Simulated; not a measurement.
# CoSe, BLYP: a self-consistent calculation at fixed positions

Program: an electronic-structure code (development build), plane waves with its own PAW datasets. The cell is a known structure type with other elements put in, then strained and with its atoms displaced. It was generated, and needn't be a real material.

## Input

Lengths are in Å, energies in eV and positions fractional. Keys for the starting density, mixing and convergence are left out.

```yaml
crystal:
  lattice:
    - [-0.076008, 2.857808, 2.807443]
    - [2.808927, 0.036016, 2.695419]
    - [2.880701, 2.817558, -0.035758]
  atoms:
    - { symbol: Co, position: [0.009959, 0.968446, 0.024209] }
    - { symbol: Se, position: [0.246246, 0.21992, 0.267881] }
kpoints:
  mp_grid: { grid: [5, 6, 6], shift: [0.0, 0.0, 0.0] }
magnetization:
  spin_polarized: false
scf:
  occupations: { method: fermi_dirac }
  lower_state_search: "off"
hamiltonian:
  pseudopotentials: { kind: paw }
  xc: blyp
basis:
  ecutwfc: 420
```

## Result

- Free energy: -10614.5229 eV per cell, -5307.2615 eV per atom (its zero depends on the PAW datasets)
- Energy extrapolated to zero smearing: -10614.4706 eV per cell
- Valence electrons: 33
- k-points at the start of the run: 92
- Spin: not polarised

Electrons near each atom are the smooth valence density's integral over a sphere (radii in Å: Co 1.39, Se 1.40). The spheres may overlap, only waves up to 11 Å⁻¹ are summed, and the values aren't ionic charges.

| Atom | Electrons |
|---|---|
| Co 1 | 16.43 |
| Se 2 | 15.04 |

Long-wave Fourier components of the smooth valence density, as the integral over the cell of the density times exp(-iG·r), in electrons:

| h k l | d, Å | Re | Im |
|---|---|---|---|
| 1 0 0 | 3.348 | 13.5 | -12.4 |
| 0 0 1 | 3.283 | 11.7 | -13.4 |
| 1 1 1 | 3.230 | 11.9 | 11.1 |
| 0 1 0 | 3.174 | 14.8 | -8.48 |
| 0 1 1 | 2.880 | 1.77 | -0.23 |
| 1 0 1 | 2.819 | 1.52 | -1.71 |
| 1 1 0 | 2.766 | 1.90 | -0.54 |
| 1 0 -1 | 2.049 | 17.7 | 1.95 |
| 1 -1 0 | 2.015 | 17.1 | -3.80 |
| 1 1 2 | 2.014 | 17.4 | -1.72 |
| 2 1 1 | 2.002 | 17.3 | 0.19 |
| 0 1 -1 | 1.948 | 16.1 | 5.48 |
| 1 2 1 | 1.945 | 16.5 | 3.86 |
| 1 -1 -1 | 1.757 | 8.81 | 5.82 |

This state isn't known to be the ground state. Spin polarisation was switched off, and a magnetic state may lie much lower.
